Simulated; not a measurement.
# Dy4InGe4Pd2, PBE: a self-consistent calculation at fixed positions

Program: an electronic-structure code (development build), plane waves with its own PAW datasets. The cell is a known structure type with other elements put in, then strained and with its atoms displaced. It was generated, and needn't be a real material.

## Input

Lengths are in Å, energies in eV and positions fractional. Keys for the starting density, mixing and convergence are left out.

```yaml
crystal:
  lattice:
    - [-0.023008, 4.366902, -0.028643]
    - [7.848612, -2.225463, -0.027922]
    - [2.31087, 0.032938, -6.8679]
  atoms:
    - { symbol: Dy, position: [0.423903, 0.82076, 0.418525] }
    - { symbol: Dy, position: [0.615925, 0.187967, 0.576501] }
    - { symbol: Dy, position: [0.342683, 0.698692, 0.944884] }
    - { symbol: Dy, position: [0.627762, 0.284718, 0.065276] }
    - { symbol: In, position: [0.994529, 0.986771, 0.992904] }
    - { symbol: Ge, position: [0.185407, 0.416118, 0.711188] }
    - { symbol: Ge, position: [0.775008, 0.610079, 0.256775] }
    - { symbol: Ge, position: [0.083467, 0.136895, 0.340108] }
    - { symbol: Ge, position: [0.925375, 0.870058, 0.66145] }
    - { symbol: Pd, position: [0.229732, 0.418917, 0.345126] }
    - { symbol: Pd, position: [0.787849, 0.576753, 0.627369] }
kpoints:
  mp_grid: { grid: [4, 3, 3], shift: [0.5, 0.0, 0.0] }
magnetization:
  spin_polarized: false
scf:
  occupations: { method: fermi_dirac }
  lower_state_search: "off"
hamiltonian:
  pseudopotentials: { kind: paw }
  xc: pbe
basis:
  ecutwfc: 420
```

## Result

- Free energy: -79138.4960 eV per cell, -7194.4087 eV per atom (its zero depends on the PAW datasets)
- Energy extrapolated to zero smearing: -79136.9450 eV per cell
- Valence electrons: 185
- k-points at the start of the run: 18
- Spin: not polarised

Electrons near each atom are the smooth valence density's integral over a sphere (radii in Å: Dy 1.40, In 1.40, Ge 1.40, Pd 1.40). The spheres may overlap, only waves up to 11 Å⁻¹ are summed, and the values aren't ionic charges.

| Atom | Electrons |
|---|---|
| Dy 1 | 17.97 |
| Dy 2 | 17.95 |
| Dy 3 | 17.90 |
| Dy 4 | 17.90 |
| In 5 | 11.46 |
| Ge 6 | 13.04 |
| Ge 7 | 13.07 |
| Ge 8 | 13.39 |
| Ge 9 | 13.20 |
| Pd 10 | 17.61 |
| Pd 11 | 17.54 |

Long-wave Fourier components of the smooth valence density, as its integral over the cell times exp(-iG·r), in electrons:

| h k l | d, Å | Re | Im |
|---|---|---|---|
| 0 1 0 | 7.414 | -16.5 | 1.05 |
| 0 0 1 | 6.855 | -24.9 | -3.15 |
| 0 1 1 | 6.118 | -8.94 | 2.56 |
| 0 1 -1 | 4.376 | 11.4 | 1.57 |
| 1 -1 0 | 4.205 | 2.89 | 2.14 |
| 1 0 0 | 4.172 | -3.24 | 1.64 |
| 0 2 1 | 3.820 | -11.6 | 2.67 |
| 1 0 1 | 3.741 | -9.75 | 3.02 |
| 1 -1 -1 | 3.718 | -6.33 | 2.97 |
| 0 2 0 | 3.707 | -15.5 | -0.79 |
| 0 1 2 | 3.585 | 6.96 | 6.23 |
| 1 -1 1 | 3.464 | 2.56 | -8.48 |
| 0 0 2 | 3.427 | 9.82 | -4.88 |
| 1 0 -1 | 3.410 | 6.27 | -9.75 |

This state isn't known to be the ground state.
